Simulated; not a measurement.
# CaAu6Si2In2Y2, a composed functional: a self-consistent calculation at fixed positions

Program: an electronic-structure code (development build), plane waves with its own PAW datasets. The cell is a stack of two films. It was generated, and needn't be a real material.

## Input

Lengths are in Å, energies in eV and positions fractional. Keys for the starting density, mixing and convergence are left out.

```yaml
crystal:
  lattice:
    - [5.158231, -0.039685, 0.05798]
    - [-1.903959, -3.966385, -0.209526]
    - [0.132785, 0.560734, 12.196978]
  atoms:
    - { symbol: Ca, position: [0.499664, 0.3973, 0.044774] }
    - { symbol: Au, position: [0.242768, 0.255046, 0.29212] }
    - { symbol: Au, position: [0.074258, 0.650489, 0.120763] }
    - { symbol: Si, position: [0.870083, 0.069645, 0.172426] }
    - { symbol: Si, position: [0.428443, 0.850202, 0.258185] }
    - { symbol: In, position: [0.592762, 0.110977, 0.648525] }
    - { symbol: In, position: [0.928086, 0.766388, 0.939809] }
    - { symbol: Au, position: [0.254425, 0.449949, 0.565779] }
    - { symbol: Au, position: [0.584467, 0.118262, 0.873931] }
    - { symbol: Au, position: [0.59903, 0.100081, 0.409803] }
    - { symbol: Au, position: [0.91063, 0.774172, 0.721799] }
    - { symbol: "Y", position: [0.915918, 0.772392, 0.489166] }
    - { symbol: "Y", position: [0.26456, 0.45116, 0.795361] }
kpoints:
  mp_grid: { grid: [4, 5, 2], shift: [0.0, 0.0, 0.5] }
magnetization:
  spin_polarized: false
scf:
  occupations: { method: fermi_dirac }
  lower_state_search: "off"
hamiltonian:
  pseudopotentials: { kind: paw }
  xc: { exchange: { rpbe: 0.18, pbe: 0.82 }, correlation: pbe }
basis:
  ecutwfc: 420
```

## Result

- Free energy: -100900.7916 eV per cell, -7761.5994 eV per atom (its zero depends on the PAW datasets)
- Energy extrapolated to zero smearing: -100900.7004 eV per cell
- Valence electrons: 180
- k-points at the start of the run: 20
- Spin: not polarised

Electrons near each atom are the smooth valence density's integral over a sphere (radii in Å: Ca 1.40, Au 1.40, Si 1.40, In 1.40, Y 1.40). The spheres may overlap, only waves up to 11 Å⁻¹ are summed, and the values aren't ionic charges.

| Atom | Electrons |
|---|---|
| Ca 1 | 8.90 |
| Au 2 | 18.19 |
| Au 3 | 18.25 |
| Si 4 | 3.78 |
| Si 5 | 4.53 |
| In 6 | 11.64 |
| In 7 | 11.84 |
| Au 8 | 17.96 |
| Au 9 | 18.12 |
| Au 10 | 18.24 |
| Au 11 | 18.07 |
| Y 12 | 8.98 |
| Y 13 | 9.08 |

Long-wave Fourier components of the smooth valence density, as its integral over the cell times exp(-iG·r), in electrons:

| h k l | d, Å | Re | Im |
|---|---|---|---|
| 0 0 1 | 12.155 | -6.71 | 12.6 |
| 0 0 2 | 6.077 | -2.35 | 1.82 |
| 1 0 0 | 4.667 | -0.22 | -5.80 |
| 1 0 -1 | 4.386 | 28.7 | 6.99 |
| 1 0 1 | 4.328 | -10.5 | 3.20 |
| 0 0 3 | 4.051 | -1.31 | -1.29 |
| 1 -1 0 | 3.970 | -5.53 | -15.2 |
| 0 1 0 | 3.968 | 1.68 | -6.48 |
| 0 1 -1 | 3.880 | 5.09 | 11.4 |
| 1 -1 1 | 3.862 | -1.91 | -19.9 |
| 1 0 -2 | 3.738 | 8.62 | 31.2 |
| 1 -1 -1 | 3.692 | -6.87 | -19.7 |
| 0 1 1 | 3.672 | -18.2 | 16.7 |
| 1 0 2 | 3.666 | -20.9 | -13.3 |

This state isn't known to be the ground state.
